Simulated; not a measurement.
# GdK15F16, LDA +U: a self-consistent calculation at fixed positions

Program: an electronic-structure code (development build), plane waves with its own PAW datasets. The cell is a crystal's, with a point defect. It was generated, and needn't be a real material.

## Input

Lengths are in Å, energies in eV and positions fractional. Keys for the starting density, mixing and convergence are left out.

```yaml
crystal:
  lattice:
    - [-5.3840581, 5.3840581, 5.3840581]
    - [5.3840581, -5.3840581, 5.3840581]
    - [5.3840581, 5.3840581, -5.3840581]
  atoms:
    - { symbol: Gd, position: [0.0, 0.0, 0.0], spin: 7.0 }
    - { symbol: K, position: [0.0, 0.25, 0.75] }
    - { symbol: K, position: [0.0, 0.5, 0.5] }
    - { symbol: K, position: [0.0, 0.75, 0.25] }
    - { symbol: K, position: [0.25, 0.0, 0.75] }
    - { symbol: K, position: [0.25, 0.25, 0.5] }
    - { symbol: K, position: [0.25, 0.5, 0.25] }
    - { symbol: K, position: [0.25, 0.75, 0.0] }
    - { symbol: K, position: [0.5, 0.0, 0.5] }
    - { symbol: K, position: [0.5, 0.25, 0.25] }
    - { symbol: K, position: [0.5, 0.5, 0.0] }
    - { symbol: K, position: [0.5, 0.75, 0.75] }
    - { symbol: K, position: [0.75, 0.0, 0.25] }
    - { symbol: K, position: [0.75, 0.25, 0.0] }
    - { symbol: K, position: [0.75, 0.5, 0.75] }
    - { symbol: K, position: [0.75, 0.75, 0.5] }
    - { symbol: F, position: [0.5, 0.5, 0.5] }
    - { symbol: F, position: [0.5, 0.75, 0.25] }
    - { symbol: F, position: [0.5, 0.0, 0.0] }
    - { symbol: F, position: [0.5, 0.25, 0.75] }
    - { symbol: F, position: [0.75, 0.5, 0.25] }
    - { symbol: F, position: [0.745578727, 0.745578727, 0.0] }
    - { symbol: F, position: [0.745578727, 0.0, 0.745578727] }
    - { symbol: F, position: [0.75, 0.25, 0.5] }
    - { symbol: F, position: [0.0, 0.5, 0.0] }
    - { symbol: F, position: [0.0, 0.745578727, 0.745578727] }
    - { symbol: F, position: [0.0, 0.0, 0.5] }
    - { symbol: F, position: [0.0, 0.254421273, 0.254421273] }
    - { symbol: F, position: [0.25, 0.5, 0.75] }
    - { symbol: F, position: [0.25, 0.75, 0.5] }
    - { symbol: F, position: [0.254421273, 0.0, 0.254421273] }
    - { symbol: F, position: [0.254421273, 0.254421273, 0.0] }
kpoints:
  mp_grid: { grid: [3, 3, 3], shift: [0.5, 0.5, 0.5] }
magnetization:
  spin_polarized: true
scf:
  occupations: { method: fermi_dirac, width: 0.0368 }
hamiltonian:
  pseudopotentials: { kind: paw }
  xc: lda
  hubbard:
    projectors: all-electron-ortho-atomic
    sites: [{ species: Gd, l: f, u_eff: 3.45 }]
basis:
  ecutwfc: 420
total_charge: 2
```

## Result

- Free energy: -44321.9295 eV per cell, -1385.0603 eV per atom (its zero depends on the PAW datasets)
- Energy extrapolated to zero smearing: -44321.9284 eV per cell
- Valence electrons: 263
- k-points at the start of the run: 4
- Spin: collinear

Electrons near each atom are the smooth valence density's integral over a sphere (radii in Å: Gd 1.40, K 1.40, F 0.96). The spheres may overlap, only waves up to 11 Å⁻¹ are summed, and the values aren't ionic charges. The spin moments are the program's own, from other spheres that don't overlap.

| Atom | Electrons | Spin moment, μB |
|---|---|---|
| Gd 1 | 15.20 | 6.95 |
| K 2 | 7.85 | 0.00 |
| K 3 | 7.85 | 0.00 |
| K 4 | 7.85 | 0.00 |
| K 5 | 7.85 | 0.00 |
| K 6 | 7.85 | 0.00 |
| K 7 | 7.85 | 0.00 |
| K 8 | 7.85 | 0.00 |
| K 9 | 7.85 | 0.00 |
| K 10 | 7.85 | 0.00 |
| K 11 | 7.85 | 0.00 |
| K 12 | 7.85 | 0.00 |
| K 13 | 7.85 | 0.00 |
| K 14 | 7.85 | 0.00 |
| K 15 | 7.85 | 0.00 |
| K 16 | 7.85 | 0.00 |
| F 17 | 6.64 | 0.00 |
| F 18 | 6.64 | 0.00 |
| F 19 | 6.64 | 0.00 |
| F 20 | 6.64 | 0.00 |
| F 21 | 6.64 | 0.00 |
| F 22 | 6.61 | -0.01 |
| F 23 | 6.61 | -0.01 |
| F 24 | 6.64 | 0.00 |
| F 25 | 6.64 | 0.00 |
| F 26 | 6.61 | -0.01 |
| F 27 | 6.64 | 0.00 |
| F 28 | 6.61 | -0.01 |
| F 29 | 6.64 | 0.00 |
| F 30 | 6.64 | 0.00 |
| F 31 | 6.61 | -0.01 |
| F 32 | 6.61 | -0.01 |

Eigenvalues of the Hubbard occupation matrices (spin up; spin down):

- Gd 1 4f: 1.00 1.00 1.00 1.00 1.00 1.00 1.00; 0.00 0.01 0.01 0.01 0.01 0.01 0.01

Long-wave Fourier components of the smooth valence density, as its integral over the cell times exp(-iG·r), in electrons:

| h k l | d, Å | Re | Im |
|---|---|---|---|
| 0 0 1 | 7.614 | 6.72 | 0.00 |
| 0 1 0 | 7.614 | 6.72 | 0.00 |
| 0 1 -1 | 7.614 | 6.72 | 0.00 |
| 1 0 0 | 7.614 | 6.72 | 0.00 |
| 1 0 -1 | 7.614 | 6.72 | 0.00 |
| 1 -1 0 | 7.614 | 6.72 | 0.00 |
| 1 1 -1 | 5.384 | 6.77 | 0.00 |
| 1 -1 1 | 5.384 | 6.77 | 0.00 |
| 1 -1 -1 | 5.384 | 6.77 | 0.00 |
| 0 1 1 | 4.396 | 5.93 | 0.00 |
| 0 1 -2 | 4.396 | 5.93 | 0.00 |
| 0 2 -1 | 4.396 | 5.93 | 0.00 |
| 1 0 1 | 4.396 | 5.93 | 0.00 |
| 1 0 -2 | 4.396 | 5.93 | 0.00 |

This state isn't known to be the ground state.
